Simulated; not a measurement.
# DyPb3, PBE: a self-consistent calculation at fixed positions

Program: an electronic-structure code (development build), plane waves with its own PAW datasets. The cell matches entry 1524912 of the Crystallography Open Database, at 0.987 times its volume per atom.

## Input

Lengths are in Å, energies in eV and positions fractional. Keys for the starting density, mixing and convergence are left out.

```yaml
crystal:
  lattice:
    - [4.78443, 0.0, 0.0]
    - [0.0, 4.78443, 0.0]
    - [0.0, 0.0, 4.78443]
  atoms:
    - { symbol: Dy, position: [0.0, 0.0, 0.0] }
    - { symbol: Pb, position: [0.0, 0.5, 0.5] }
    - { symbol: Pb, position: [0.5, 0.0, 0.5] }
    - { symbol: Pb, position: [0.5, 0.5, 0.0] }
kpoints:
  mp_grid: { grid: [4, 4, 4], shift: [0.5, 0.5, 0.5] }
magnetization:
  spin_polarized: false
scf:
  occupations: { method: gaussian, width: 0.144 }
  lower_state_search: "off"
hamiltonian:
  pseudopotentials: { kind: paw }
  xc: pbe
basis:
  ecutwfc: 420
```

## Result

- Free energy: -46322.2975 eV per cell, -11580.5744 eV per atom (its zero depends on the PAW datasets)
- Energy extrapolated to zero smearing: -46322.0961 eV per cell
- Valence electrons: 62
- k-points at the start of the run: 4
- Spin: not polarised

Electrons near each atom are the smooth valence density's integral over a sphere (radii in Å: Dy 1.40, Pb 1.40). The spheres may overlap, only waves up to 11 Å⁻¹ are summed, and the values aren't ionic charges.

| Atom | Electrons |
|---|---|
| Dy 1 | 17.91 |
| Pb 2 | 12.07 |
| Pb 3 | 12.07 |
| Pb 4 | 12.07 |

Long-wave Fourier components of the smooth valence density, as its integral over the cell times exp(-iG·r), in electrons:

| h k l | d, Å | Re | Im |
|---|---|---|---|
| 0 0 1 | 4.784 | 5.56 | 0.00 |
| 0 1 0 | 4.784 | 5.56 | 0.00 |
| 1 0 0 | 4.784 | 5.56 | 0.00 |
| 0 1 1 | 3.383 | 5.25 | 0.00 |
| 0 1 -1 | 3.383 | 5.25 | 0.00 |
| 1 0 1 | 3.383 | 5.25 | 0.00 |
| 1 0 -1 | 3.383 | 5.25 | 0.00 |
| 1 1 0 | 3.383 | 5.25 | 0.00 |
| 1 -1 0 | 3.383 | 5.25 | 0.00 |
| 1 1 1 | 2.762 | 32.3 | 0.00 |
| 1 1 -1 | 2.762 | 32.3 | 0.00 |
| 1 -1 1 | 2.762 | 32.3 | 0.00 |
| 1 -1 -1 | 2.762 | 32.3 | 0.00 |
| 0 0 2 | 2.392 | 27.5 | 0.00 |

This state isn't known to be the ground state.
